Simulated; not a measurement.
# Pb3Lu, PBEsol: a self-consistent calculation at fixed positions

Program: an electronic-structure code (development build), plane waves with its own PAW datasets. The cell is strained, with displaced atoms. It was generated, and needn't be a real material.

## Input

Lengths are in Å, energies in eV and positions fractional. Keys for the starting density, mixing and convergence are left out.

```yaml
crystal:
  lattice:
    - [4.60739, -0.116667, 0.076476]
    - [-0.116667, 4.88523, 0.194621]
    - [0.076476, 0.194621, 5.150034]
  atoms:
    - { symbol: Pb, position: [0.976805, 0.438665, 0.515448] }
    - { symbol: Pb, position: [0.523734, 0.044566, 0.487106] }
    - { symbol: Pb, position: [0.543107, 0.485645, 0.006327] }
    - { symbol: Lu, position: [0.990591, 0.924545, 0.068617] }
kpoints:
  mp_grid: { grid: [4, 4, 4], shift: [0.0, 0.5, 0.0] }
magnetization:
  spin_polarized: false
scf:
  occupations: { method: fermi_dirac }
  lower_state_search: "off"
hamiltonian:
  pseudopotentials: { kind: paw }
  xc: pbesol
basis:
  ecutwfc: 420
```

## Result

- Free energy: -49876.2363 eV per cell, -12469.0591 eV per atom (its zero depends on the PAW datasets)
- Energy extrapolated to zero smearing: -49876.1907 eV per cell
- Valence electrons: 67
- k-points at the start of the run: 32
- Spin: not polarised

Electrons near each atom are the smooth valence density's integral over a sphere (radii in Å: Pb 1.40, Lu 1.40). The spheres may overlap, only waves up to 11 Å⁻¹ are summed, and the values aren't ionic charges.

| Atom | Electrons |
|---|---|
| Pb 1 | 12.11 |
| Pb 2 | 12.13 |
| Pb 3 | 12.09 |
| Lu 4 | 22.77 |

Long-wave Fourier components of the smooth valence density, as its integral over the cell times exp(-iG·r), in electrons:

| h k l | d, Å | Re | Im |
|---|---|---|---|
| 0 0 1 | 5.136 | 8.50 | -9.23 |
| 0 1 0 | 4.870 | 8.39 | 1.69 |
| 1 0 0 | 4.601 | 10.6 | 7.07 |
| 0 1 1 | 3.681 | 9.78 | 4.67 |
| 1 0 1 | 3.487 | 9.03 | -5.09 |
| 1 -1 0 | 3.433 | 8.05 | -9.48 |
| 0 1 -1 | 3.402 | 2.39 | 20.2 |
| 1 0 -1 | 3.370 | 7.84 | 6.64 |
| 1 1 0 | 3.262 | 8.88 | 6.92 |
| 1 -1 -1 | 2.894 | 37.9 | -2.63 |
| 1 1 1 | 2.855 | 36.4 | 0.72 |
| 1 -1 1 | 2.816 | 30.7 | -15.9 |
| 1 1 -1 | 2.663 | 26.3 | 12.8 |
| 0 0 2 | 2.568 | 28.6 | -12.5 |

This state isn't known to be the ground state.
